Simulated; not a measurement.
# CoHf, PBEsol with spin-orbit coupling: a self-consistent calculation at fixed positions

Program: an electronic-structure code (development build), plane waves with its own PAW datasets. The cell is a known structure type with other elements put in, at an estimated volume. It was generated, and needn't be a real material.

## Input

Lengths are in Å, energies in eV and positions fractional. Keys for the starting density, mixing and convergence are left out.

```yaml
crystal:
  lattice:
    - [3.187063, 0.0, 0.0]
    - [0.0, 3.187063, 0.0]
    - [0.0, 0.0, 3.187063]
  atoms:
    - { symbol: Co, position: [0.5, 0.5, 0.5] }
    - { symbol: Hf, position: [0.0, 0.0, 0.0] }
kpoints:
  mp_grid: { grid: [6, 6, 6], shift: [0.0, 0.0, 0.0] }
magnetization:
  noncollinear: true
  spin_orbit: true
scf:
  occupations: { method: fermi_dirac, width: 0.0273 }
hamiltonian:
  pseudopotentials: { kind: paw_fr }
  xc: pbesol
basis:
  ecutwfc: 420
```

## Result

- Free energy: -20710.2189 eV per cell, -10355.1094 eV per atom (its zero depends on the PAW datasets)
- Energy extrapolated to zero smearing: -20710.2169 eV per cell
- Valence electrons: 43
- k-points at the start of the run: 20
- Spin: spinor wavefunctions, with every site's spin moment under 0.01 μB

Electrons near each atom are the smooth valence density's integral over a sphere (radii in Å: Co 1.39, Hf 1.40). The spheres may overlap, only waves up to 11 Å⁻¹ are summed, and the values aren't ionic charges.

| Atom | Electrons |
|---|---|
| Co 1 | 16.83 |
| Hf 2 | 24.05 |

Long-wave Fourier components of the smooth valence density, as its integral over the cell times exp(-iG·r), in electrons:

| h k l | d, Å | Re | Im |
|---|---|---|---|
| 0 0 1 | 3.187 | 5.02 | 0.00 |
| 0 1 0 | 3.187 | 5.02 | 0.00 |
| 1 0 0 | 3.187 | 5.02 | 0.00 |
| 0 1 1 | 2.254 | 24.3 | 0.00 |
| 0 1 -1 | 2.254 | 24.3 | 0.00 |
| 1 0 1 | 2.254 | 24.3 | 0.00 |
| 1 0 -1 | 2.254 | 24.3 | 0.00 |
| 1 1 0 | 2.254 | 24.3 | 0.00 |
| 1 -1 0 | 2.254 | 24.3 | 0.00 |
| 1 1 1 | 1.840 | 2.18 | 0.00 |
| 1 1 -1 | 1.840 | 2.18 | 0.00 |
| 1 -1 1 | 1.840 | 2.18 | 0.00 |
| 1 -1 -1 | 1.840 | 2.18 | 0.00 |
| 0 0 2 | 1.593 | 16.3 | 0.00 |

This state isn't known to be the ground state.
